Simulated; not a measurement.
# Rh4O8Mg2, PBE: a self-consistent calculation at fixed positions

Program: an electronic-structure code (development build), plane waves with its own PAW datasets. The cell is strained, with displaced atoms. It was generated, and needn't be a real material.

## Input

Lengths are in Å, energies in eV and positions fractional. Keys for the starting density, mixing and convergence are left out.

```yaml
crystal:
  lattice:
    - [0.023788, 4.385577, 4.337224]
    - [4.446583, -0.005872, 4.366884]
    - [4.354864, 4.323519, 0.085847]
  atoms:
    - { symbol: Rh, position: [0.643237, 0.619074, 0.606113] }
    - { symbol: Rh, position: [0.12554, 0.612402, 0.64807] }
    - { symbol: Rh, position: [0.624345, 0.611177, 0.127267] }
    - { symbol: Rh, position: [0.626607, 0.123612, 0.619601] }
    - { symbol: O, position: [0.373969, 0.381146, 0.394519] }
    - { symbol: O, position: [0.394524, 0.870152, 0.859072] }
    - { symbol: O, position: [0.382975, 0.384252, 0.860556] }
    - { symbol: O, position: [0.8828, 0.401178, 0.863766] }
    - { symbol: O, position: [0.855836, 0.390254, 0.3723] }
    - { symbol: O, position: [0.890594, 0.863255, 0.85812] }
    - { symbol: O, position: [0.394023, 0.865227, 0.365339] }
    - { symbol: O, position: [0.888335, 0.863846, 0.381377] }
    - { symbol: Mg, position: [0.020565, 0.988999, 0.976778] }
    - { symbol: Mg, position: [0.256943, 0.266281, 0.231235] }
kpoints:
  mp_grid: { grid: [4, 4, 4], shift: [0.5, 0.0, 0.0] }
magnetization:
  spin_polarized: false
scf:
  occupations: { method: gaussian, width: 0.0249 }
  lower_state_search: "off"
hamiltonian:
  pseudopotentials: { kind: paw }
  xc: pbe
basis:
  ecutwfc: 420
```

## Result

- Free energy: -33995.0932 eV per cell, -2428.2209 eV per atom (its zero depends on the PAW datasets)
- Energy extrapolated to zero smearing: -33995.0932 eV per cell
- Valence electrons: 136
- k-points at the start of the run: 32
- Spin: not polarised

Electrons near each atom are the smooth valence density's integral over a sphere (radii in Å: Rh 1.40, O 0.95, Mg 1.40). The spheres may overlap, only waves up to 11 Å⁻¹ are summed, and the values aren't ionic charges.

| Atom | Electrons |
|---|---|
| Rh 1 | 16.30 |
| Rh 2 | 16.50 |
| Rh 3 | 16.32 |
| Rh 4 | 16.23 |
| O 5 | 5.65 |
| O 6 | 5.65 |
| O 7 | 5.69 |
| O 8 | 5.67 |
| O 9 | 5.66 |
| O 10 | 5.66 |
| O 11 | 5.60 |
| O 12 | 5.61 |
| Mg 13 | 9.85 |
| Mg 14 | 9.83 |

Long-wave Fourier components of the smooth valence density, as its integral over the cell times exp(-iG·r), in electrons:

| h k l | d, Å | Re | Im |
|---|---|---|---|
| 0 1 0 | 5.072 | -16.4 | 12.5 |
| 1 1 1 | 5.065 | -13.1 | -12.4 |
| 1 0 0 | 5.027 | -11.4 | 12.1 |
| 0 0 1 | 4.932 | -12.2 | 13.9 |
| 0 1 1 | 4.387 | -0.41 | 1.59 |
| 1 0 1 | 4.357 | 3.43 | -0.59 |
| 1 1 0 | 4.308 | -1.56 | 0.85 |
| 1 -1 0 | 3.116 | 14.2 | -3.71 |
| 1 2 1 | 3.116 | 14.5 | 1.71 |
| 2 1 1 | 3.084 | 14.3 | 0.08 |
| 1 1 2 | 3.067 | 14.1 | -0.48 |
| 0 1 -1 | 3.043 | 14.0 | -0.75 |
| 1 0 -1 | 3.034 | 13.6 | -8.08 |
| 0 2 1 | 2.667 | 19.3 | 22.2 |

This state isn't known to be the ground state.
